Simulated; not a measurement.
# Ti2S5Se, PBE: a self-consistent calculation at fixed positions

Program: an electronic-structure code (development build), plane waves with its own PAW datasets. The cell is a crystal's, with a point defect. It was generated, and needn't be a real material.

## Input

Lengths are in Å, energies in eV and positions fractional. Keys for the starting density, mixing and convergence are left out.

```yaml
crystal:
  lattice:
    - [4.977872, 0.125978, 0.039496]
    - [0.08603, 3.337693, -0.063122]
    - [-1.097418, -0.191515, 8.659189]
  atoms:
    - { symbol: Ti, position: [0.302028, 0.234489, 0.153905] }
    - { symbol: Ti, position: [0.699382, 0.771973, 0.844796] }
    - { symbol: S, position: [0.469622, 0.205482, 0.67595] }
    - { symbol: Se, position: [0.536865, 0.739907, 0.338066] }
    - { symbol: S, position: [0.806228, 0.254829, 0.056304] }
    - { symbol: S, position: [0.237989, 0.756252, 0.938719] }
    - { symbol: S, position: [0.868557, 0.321717, 0.662093] }
    - { symbol: S, position: [0.108211, 0.769608, 0.316746] }
kpoints:
  mp_grid: { grid: [4, 5, 2], shift: [0.0, 0.0, 0.5] }
magnetization:
  spin_polarized: false
scf:
  occupations: { method: fermi_dirac }
  lower_state_search: "off"
hamiltonian:
  pseudopotentials: { kind: paw }
  xc: pbe
basis:
  ecutwfc: 420
```

## Result

- Free energy: -14985.5269 eV per cell, -1873.1909 eV per atom (its zero depends on the PAW datasets)
- Energy extrapolated to zero smearing: -14985.5142 eV per cell
- Valence electrons: 70
- k-points at the start of the run: 20
- Spin: not polarised

Electrons near each atom are the smooth valence density's integral over a sphere (radii in Å: Ti 1.40, S 1.32, Se 1.40). The spheres may overlap, only waves up to 11 Å⁻¹ are summed, and the values aren't ionic charges.

| Atom | Electrons |
|---|---|
| Ti 1 | 11.17 |
| Ti 2 | 11.19 |
| S 3 | 5.52 |
| Se 4 | 15.28 |
| S 5 | 5.40 |
| S 6 | 5.39 |
| S 7 | 5.46 |
| S 8 | 5.51 |

Long-wave Fourier components of the smooth valence density, as its integral over the cell times exp(-iG·r), in electrons:

| h k l | d, Å | Re | Im |
|---|---|---|---|
| 0 0 1 | 8.663 | 7.29 | -8.16 |
| 1 0 0 | 4.939 | -15.4 | 2.51 |
| 1 0 -1 | 4.523 | 17.5 | -8.45 |
| 0 0 2 | 4.331 | -13.3 | 7.95 |
| 1 0 1 | 4.091 | -8.72 | 4.47 |
| 1 0 -2 | 3.462 | 16.6 | 7.63 |
| 0 1 0 | 3.333 | 1.06 | 8.85 |
| 0 1 -1 | 3.151 | -0.50 | -4.85 |
| 1 0 2 | 3.084 | -2.28 | -8.64 |
| 0 1 1 | 3.071 | 3.48 | -4.27 |
| 0 0 3 | 2.888 | 5.92 | -0.47 |
| 1 1 0 | 2.824 | -9.18 | -9.28 |
| 1 1 -1 | 2.766 | 2.11 | 4.55 |
| 1 -1 0 | 2.705 | 7.37 | 7.03 |

This state isn't known to be the ground state.
